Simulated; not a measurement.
# Mg4Li4N4, PBE: a self-consistent calculation at fixed positions

Program: an electronic-structure code (development build), plane waves with its own PAW datasets. The cell is strained, with displaced atoms. It was generated, and needn't be a real material.

## Input

Lengths are in Å, energies in eV and positions fractional. Keys for the starting density, mixing and convergence are left out.

```yaml
crystal:
  lattice:
    - [6.993422, -0.000164, 5.5e-05]
    - [-8.0e-05, 3.425843, -0.00014]
    - [3.9e-05, -0.0002, 4.898338]
  atoms:
    - { symbol: Mg, position: [0.14518, 0.243806, 0.026555] }
    - { symbol: Mg, position: [0.357864, 0.751223, 0.517805] }
    - { symbol: Mg, position: [0.643899, 0.249233, 0.477128] }
    - { symbol: Mg, position: [0.85932, 0.745086, 0.975441] }
    - { symbol: Li, position: [0.093315, 0.246629, 0.537091] }
    - { symbol: Li, position: [0.402513, 0.750277, 0.03322] }
    - { symbol: Li, position: [0.596858, 0.248995, 0.97368] }
    - { symbol: Li, position: [0.904479, 0.749555, 0.47105] }
    - { symbol: "N", position: [0.376837, 0.256062, 0.267034] }
    - { symbol: "N", position: [0.119003, 0.74469, 0.767924] }
    - { symbol: "N", position: [0.879679, 0.263263, 0.233184] }
    - { symbol: "N", position: [0.618417, 0.75774, 0.729746] }
kpoints:
  mp_grid: { grid: [3, 5, 4], shift: [0.5, 0.5, 0.5] }
magnetization:
  spin_polarized: false
scf:
  occupations: { method: fermi_dirac }
  lower_state_search: "off"
hamiltonian:
  pseudopotentials: { kind: paw }
  xc: pbe
basis:
  ecutwfc: 420
```

## Result

- Free energy: -10057.2521 eV per cell, -838.1043 eV per atom (its zero depends on the PAW datasets)
- Energy extrapolated to zero smearing: -10057.2521 eV per cell
- Valence electrons: 72
- k-points at the start of the run: 30
- Spin: not polarised

Electrons near each atom are the smooth valence density's integral over a sphere (radii in Å: Mg 1.40, Li 1.40, N 1.02). The spheres may overlap, only waves up to 11 Å⁻¹ are summed, and the values aren't ionic charges.

| Atom | Electrons |
|---|---|
| Mg 1 | 9.78 |
| Mg 2 | 9.76 |
| Mg 3 | 9.76 |
| Mg 4 | 9.75 |
| Li 5 | 3.59 |
| Li 6 | 3.58 |
| Li 7 | 3.54 |
| Li 8 | 3.59 |
| N 9 | 4.93 |
| N 10 | 4.92 |
| N 11 | 4.92 |
| N 12 | 4.91 |

Long-wave Fourier components of the smooth valence density, as the integral over the cell of the density times exp(-iG·r), in electrons:

| h k l | d, Å | Re | Im |
|---|---|---|---|
| 1 0 0 | 6.993 | 0.11 | -0.15 |
| 0 0 1 | 4.898 | -0.13 | -0.36 |
| 1 0 1 | 4.012 | 13.6 | -0.03 |
| 1 0 -1 | 4.012 | 14.4 | -0.48 |
| 2 0 0 | 3.497 | -2.85 | 0.18 |
| 0 1 0 | 3.426 | -0.22 | 0.01 |
| 1 -1 0 | 3.077 | -0.38 | -0.39 |
| 1 1 0 | 3.076 | -0.34 | -0.29 |
| 2 0 1 | 2.846 | 11.1 | 0.48 |
| 2 0 -1 | 2.846 | -11.2 | -0.40 |
| 0 1 -1 | 2.808 | 15.9 | -0.50 |
| 0 1 1 | 2.807 | -16.1 | 0.31 |
| 1 -1 1 | 2.605 | 15.8 | -0.68 |
| 1 1 -1 | 2.605 | -15.3 | 0.20 |

This state isn't known to be the ground state.
